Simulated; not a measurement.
# BBr2, PBE: a self-consistent calculation at fixed positions

Program: an electronic-structure code (development build), plane waves with its own PAW datasets. The cell is a known structure type with other elements put in, then strained and with its atoms displaced. It was generated, and needn't be a real material.

## Input

Lengths are in Å, energies in eV and positions fractional. Keys for the starting density, mixing and convergence are left out.

```yaml
crystal:
  lattice:
    - [3.717043, -0.019558, 0.007374]
    - [-1.875459, 3.19703, 0.007902]
    - [0.012165, 0.022076, 6.142847]
  atoms:
    - { symbol: B, position: [0.984138, 0.994534, 0.006607] }
    - { symbol: Br, position: [0.293461, 0.660603, 0.244462] }
    - { symbol: Br, position: [0.647494, 0.314287, 0.747995] }
kpoints:
  mp_grid: { grid: [6, 6, 3], shift: [0.0, 0.0, 0.5] }
magnetization:
  spin_polarized: false
scf:
  occupations: { method: fermi_dirac }
  lower_state_search: "off"
hamiltonian:
  pseudopotentials: { kind: paw }
  xc: pbe
basis:
  ecutwfc: 420
```

## Result

- Free energy: -5719.8280 eV per cell, -1906.6093 eV per atom (its zero depends on the PAW datasets)
- Energy extrapolated to zero smearing: -5719.7929 eV per cell
- Valence electrons: 17
- k-points at the start of the run: 56
- Spin: not polarised

Electrons near each atom are the smooth valence density's integral over a sphere (radii in Å: B 1.15, Br 1.40). The spheres may overlap, only waves up to 11 Å⁻¹ are summed, and the values aren't ionic charges.

| Atom | Electrons |
|---|---|
| B 1 | 1.97 |
| Br 2 | 5.92 |
| Br 3 | 5.91 |

Long-wave Fourier components of the smooth valence density, as its integral over the cell times exp(-iG·r), in electrons:

| h k l | d, Å | Re | Im |
|---|---|---|---|
| 0 0 1 | 6.143 | 2.46 | -0.06 |
| 1 -1 0 | 3.226 | -2.44 | -0.31 |
| 1 0 0 | 3.196 | -1.47 | -0.37 |
| 0 1 0 | 3.187 | -1.62 | -0.18 |
| 0 0 2 | 3.071 | -4.66 | -0.37 |
| 1 -1 -1 | 2.856 | -3.13 | -0.24 |
| 1 -1 1 | 2.856 | 5.07 | 0.56 |
| 1 0 1 | 2.844 | -3.44 | -0.89 |
| 0 1 1 | 2.837 | 5.39 | 0.45 |
| 1 0 -1 | 2.827 | 5.36 | 0.87 |
| 0 1 -1 | 2.821 | -3.42 | -0.17 |
| 1 -1 -2 | 2.225 | 1.93 | 0.16 |
| 1 -1 2 | 2.224 | 2.03 | 0.21 |
| 1 0 2 | 2.223 | 1.51 | 0.25 |

This state isn't known to be the ground state.
